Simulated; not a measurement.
# Dy4In2C4, PBE: a self-consistent calculation at fixed positions

Program: an electronic-structure code (development build), plane waves with its own PAW datasets. The cell is a known structure type with other elements put in, at an estimated volume. It was generated, and needn't be a real material.

## Input

Lengths are in Å, energies in eV and positions fractional. Keys for the starting density, mixing and convergence are left out.

```yaml
crystal:
  lattice:
    - [6.76754256, 0.0, 0.0]
    - [0.0, 6.76754256, 0.0]
    - [0.0, 0.0, 3.86735266]
  atoms:
    - { symbol: Dy, position: [0.17813, 0.67813, 0.5], spin: 5.0 }
    - { symbol: Dy, position: [0.32187, 0.17813, 0.5], spin: 5.0 }
    - { symbol: Dy, position: [0.82187, 0.32187, 0.5], spin: 5.0 }
    - { symbol: Dy, position: [0.67813, 0.82187, 0.5], spin: 5.0 }
    - { symbol: In, position: [0.0, 0.0, 0.0] }
    - { symbol: In, position: [0.5, 0.5, 0.0] }
    - { symbol: C, position: [0.37847, 0.87847, 0.0] }
    - { symbol: C, position: [0.12153, 0.37847, 0.0] }
    - { symbol: C, position: [0.62153, 0.12153, 0.0] }
    - { symbol: C, position: [0.87847, 0.62153, 0.0] }
kpoints:
  mp_grid: { grid: [3, 3, 5], shift: [0.5, 0.5, 0.5] }
magnetization:
  spin_polarized: true
scf:
  occupations: { method: fermi_dirac }
hamiltonian:
  pseudopotentials: { kind: paw }
  xc: pbe
basis:
  ecutwfc: 420
```

## Result

- Free energy: -54617.7085 eV per cell, -5461.7709 eV per atom (its zero depends on the PAW datasets)
- Energy extrapolated to zero smearing: -54617.3783 eV per cell
- Valence electrons: 122
- k-points at the start of the run: 9
- Spin: collinear
- Total spin moment of the cell: about 18.5 μB

Electrons near each atom are the smooth valence density's integral over a sphere (radii in Å: Dy 1.40, In 1.40, C 1.06). The spheres may overlap, only waves up to 11 Å⁻¹ are summed, and the values aren't ionic charges. The spin moments are the program's own, from other spheres that don't overlap.

| Atom | Electrons | Spin moment, μB |
|---|---|---|
| Dy 1 | 17.82 | 4.65 |
| Dy 2 | 17.82 | 4.65 |
| Dy 3 | 17.82 | 4.65 |
| Dy 4 | 17.82 | 4.65 |
| In 5 | 11.57 | -0.02 |
| In 6 | 11.57 | -0.02 |
| C 7 | 3.38 | -0.05 |
| C 8 | 3.38 | -0.05 |
| C 9 | 3.38 | -0.05 |
| C 10 | 3.38 | -0.05 |

Long-wave Fourier components of the smooth valence density, as its integral over the cell times exp(-iG·r), in electrons:

| h k l | d, Å | Re | Im |
|---|---|---|---|
| 1 1 0 | 4.785 | 1.25 | 0.00 |
| 1 -1 0 | 4.785 | 1.25 | 0.00 |
| 0 0 1 | 3.867 | -29.0 | 0.00 |
| 0 2 0 | 3.384 | -16.6 | 0.00 |
| 2 0 0 | 3.384 | -16.6 | 0.00 |
| 1 2 0 | 3.026 | -29.0 | 0.00 |
| 1 -2 0 | 3.026 | 29.0 | 0.00 |
| 2 1 0 | 3.026 | 29.0 | 0.00 |
| 2 -1 0 | 3.026 | -29.0 | 0.00 |
| 1 1 1 | 3.008 | 19.8 | 0.00 |
| 1 1 -1 | 3.008 | 19.8 | 0.00 |
| 1 -1 1 | 3.008 | 19.8 | 0.00 |
| 1 -1 -1 | 3.008 | 19.8 | 0.00 |
| 0 2 1 | 2.547 | 40.5 | 0.00 |

This state isn't known to be the ground state. An open f shell has many self-consistent states, and a run often ends in a higher one.
